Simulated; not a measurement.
# CH4, Hartree-Fock: a self-consistent calculation at fixed positions

Program: an electronic-structure code (development build), plane waves with its own PAW datasets. The system is an isolated atom, molecule or cluster in a periodic box.

## Input

Lengths are in Å, energies in eV and positions fractional. Keys for the starting density, mixing and convergence are left out.

```yaml
crystal:
  lattice:
    - [13.708755, 0.0, 0.0]
    - [0.0, 13.554073, 0.0]
    - [0.0, 0.0, 13.729869]
  atoms:
    - { symbol: C, position: [0.493223914, 0.52136038, 0.495511793] }
    - { symbol: H, position: [0.436600098, 0.550449982, 0.435928698] }
    - { symbol: H, position: [0.480713224, 0.441582663, 0.509447679] }
    - { symbol: H, position: [0.477626307, 0.558417337, 0.564071302] }
    - { symbol: H, position: [0.563399902, 0.545559028, 0.472478105] }
kpoints:
  mp_grid: { grid: [1, 1, 1], shift: [0, 0, 0] }
magnetization:
  spin_polarized: false
scf:
  occupations: { method: fixed }
hamiltonian:
  pseudopotentials: { kind: paw }
  xc: hf
basis:
  ecutwfc: 420
```

## Result

- Free energy: -308.5424 eV per cell, -61.7085 eV per atom (its zero depends on the PAW datasets)
- Valence electrons: 8
- k-points at the start of the run: 1
- Spin: not polarised

Electrons near each atom are the smooth valence density's integral over a sphere (radii in Å: C 1.06, H 0.66). The spheres may overlap, only waves up to 11 Å⁻¹ are summed, and the values aren't ionic charges.

| Atom | Electrons |
|---|---|
| C 1 | 4.48 |
| H 2 | 0.77 |
| H 3 | 0.86 |
| H 4 | 0.89 |
| H 5 | 0.92 |

Long-wave Fourier components of the smooth valence density, as its integral over the cell times exp(-iG·r), in electrons:

| h k l | d, Å | Re | Im |
|---|---|---|---|
| 0 0 1 | 13.730 | -7.64 | -0.23 |
| 1 0 0 | 13.709 | -7.64 | -0.42 |
| 0 1 0 | 13.554 | -7.56 | 1.10 |
| 1 0 1 | 9.701 | 7.28 | 0.57 |
| 1 0 -1 | 9.701 | 7.34 | 0.20 |
| 0 1 1 | 9.646 | 7.29 | -0.80 |
| 0 1 -1 | 9.646 | 7.18 | -1.25 |
| 1 1 0 | 9.638 | 7.27 | -0.64 |
| 1 -1 0 | 9.638 | 7.18 | 1.43 |
| 1 1 1 | 7.889 | -6.97 | 0.41 |
| 1 1 -1 | 7.889 | -6.93 | 0.80 |
| 1 -1 1 | 7.889 | -6.80 | -1.49 |
| 1 -1 -1 | 7.889 | -6.95 | -1.14 |
| 0 0 2 | 6.865 | 6.68 | 0.41 |

This state isn't known to be the ground state.
